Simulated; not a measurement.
# Cr2F10Sr2, PBE: a self-consistent calculation at fixed positions

Program: an electronic-structure code (development build), plane waves with its own PAW datasets. The cell is a known structure type with other elements put in, at an estimated volume. It was generated, and needn't be a real material.

## Input

Lengths are in Å, energies in eV and positions fractional. Keys for the starting density, mixing and convergence are left out.

```yaml
crystal:
  lattice:
    - [4.539587, 3.262655, 0.0]
    - [4.539587, -3.262655, 0.0]
    - [3.311565, 0.0, -6.835081]
  atoms:
    - { symbol: Cr, position: [0.0, 0.0, 0.0] }
    - { symbol: Cr, position: [0.0, 0.0, 0.5] }
    - { symbol: F, position: [0.7497, 0.7957, 0.1174] }
    - { symbol: F, position: [0.2043, 0.2503, 0.3826] }
    - { symbol: F, position: [0.2503, 0.2043, 0.8826] }
    - { symbol: F, position: [0.7957, 0.7497, 0.6174] }
    - { symbol: Sr, position: [0.5426, 0.4574, 0.75] }
    - { symbol: Sr, position: [0.4574, 0.5426, 0.25] }
    - { symbol: F, position: [0.7163, 0.3031, 0.0291] }
    - { symbol: F, position: [0.6969, 0.2837, 0.4709] }
    - { symbol: F, position: [0.2837, 0.6969, 0.9709] }
    - { symbol: F, position: [0.3031, 0.7163, 0.5291] }
    - { symbol: F, position: [0.9279, 0.0721, 0.75] }
    - { symbol: F, position: [0.0721, 0.9279, 0.25] }
kpoints:
  mp_grid: { grid: [4, 4, 3], shift: [0.5, 0.5, 0.0] }
magnetization:
  spin_polarized: false
scf:
  occupations: { method: fermi_dirac, width: 0.0252 }
  lower_state_search: "off"
hamiltonian:
  pseudopotentials: { kind: paw }
  xc: pbe
basis:
  ecutwfc: 420
```

## Result

- Free energy: -21940.0774 eV per cell, -1567.1484 eV per atom (its zero depends on the PAW datasets)
- Energy extrapolated to zero smearing: -21940.0320 eV per cell
- Valence electrons: 118
- k-points at the start of the run: 16
- Spin: not polarised

Electrons near each atom are the smooth valence density's integral over a sphere (radii in Å: Cr 1.40, F 0.96, Sr 1.40). The spheres may overlap, only waves up to 11 Å⁻¹ are summed, and the values aren't ionic charges.

| Atom | Electrons |
|---|---|
| Cr 1 | 14.31 |
| Cr 2 | 14.31 |
| F 3 | 6.75 |
| F 4 | 6.75 |
| F 5 | 6.75 |
| F 6 | 6.75 |
| Sr 7 | 8.25 |
| Sr 8 | 8.25 |
| F 9 | 6.76 |
| F 10 | 6.76 |
| F 11 | 6.76 |
| F 12 | 6.76 |
| F 13 | 6.74 |
| F 14 | 6.74 |

Long-wave Fourier components of the smooth valence density, as its integral over the cell times exp(-iG·r), in electrons:

| h k l | d, Å | Re | Im |
|---|---|---|---|
| 0 1 0 | 5.099 | 17.7 | 0.00 |
| 1 0 0 | 5.099 | 17.7 | 0.00 |
| 0 1 1 | 4.754 | 5.62 | 0.00 |
| 1 0 1 | 4.754 | -5.62 | 0.00 |
| 1 1 0 | 4.085 | 47.1 | 0.00 |
| 0 1 -1 | 3.640 | -2.59 | 0.00 |
| 1 0 -1 | 3.640 | 2.59 | 0.00 |
| 1 1 2 | 3.469 | 22.6 | 0.00 |
| 0 0 2 | 3.417 | 21.5 | 0.00 |
| 0 1 2 | 3.282 | 36.2 | 0.00 |
| 1 0 2 | 3.282 | 36.2 | 0.00 |
| 1 -1 0 | 3.263 | 37.6 | 0.00 |
| 1 -1 1 | 2.944 | -1.69 | 0.00 |
| 1 -1 -1 | 2.944 | 1.69 | 0.00 |

This state isn't known to be the ground state.
